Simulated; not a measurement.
# NbLi, r2SCAN: a self-consistent calculation at fixed positions

Program: an electronic-structure code (development build), plane waves with its own PAW datasets. The cell is a known structure type with other elements put in, at an estimated volume. It was generated, and needn't be a real material.

## Input

Lengths are in Å, energies in eV and positions fractional. Keys for the starting density, mixing and convergence are left out.

```yaml
crystal:
  lattice:
    - [3.128672, 0.0, 0.0]
    - [0.0, 3.128672, 0.0]
    - [0.0, 0.0, 3.128672]
  atoms:
    - { symbol: Nb, position: [0.5, 0.5, 0.5] }
    - { symbol: Li, position: [0.0, 0.0, 0.0] }
kpoints:
  mp_grid: { grid: [6, 6, 6], shift: [0.5, 0.5, 0.5] }
magnetization:
  spin_polarized: false
scf:
  occupations: { method: fermi_dirac }
  lower_state_search: "off"
hamiltonian:
  pseudopotentials: { kind: paw }
  xc: r2scan
basis:
  ecutwfc: 500
```

## Result

- Free energy: -4767.4130 eV per cell, -2383.7065 eV per atom (its zero depends on the PAW datasets)
- Energy extrapolated to zero smearing: -4767.3860 eV per cell
- Valence electrons: 16
- k-points at the start of the run: 10
- Spin: not polarised

Electrons near each atom are the smooth valence density's integral over a sphere (radii in Å: Nb 1.40, Li 1.40). The spheres may overlap, only waves up to 11 Å⁻¹ are summed, and the values aren't ionic charges.

| Atom | Electrons |
|---|---|
| Nb 1 | 11.17 |
| Li 2 | 3.39 |

Long-wave Fourier components of the smooth valence density, as its integral over the cell times exp(-iG·r), in electrons:

| h k l | d, Å | Re | Im |
|---|---|---|---|
| 0 0 1 | 3.129 | -5.06 | 0.00 |
| 0 1 0 | 3.129 | -5.06 | 0.00 |
| 1 0 0 | 3.129 | -5.06 | 0.00 |
| 0 1 1 | 2.212 | 5.97 | 0.00 |
| 0 1 -1 | 2.212 | 5.97 | 0.00 |
| 1 0 1 | 2.212 | 5.97 | 0.00 |
| 1 0 -1 | 2.212 | 5.97 | 0.00 |
| 1 1 0 | 2.212 | 5.97 | 0.00 |
| 1 -1 0 | 2.212 | 5.97 | 0.00 |
| 1 1 1 | 1.806 | -1.60 | 0.00 |
| 1 1 -1 | 1.806 | -1.60 | 0.00 |
| 1 -1 1 | 1.806 | -1.60 | 0.00 |
| 1 -1 -1 | 1.806 | -1.60 | 0.00 |
| 0 0 2 | 1.564 | 3.53 | 0.00 |

This state isn't known to be the ground state.
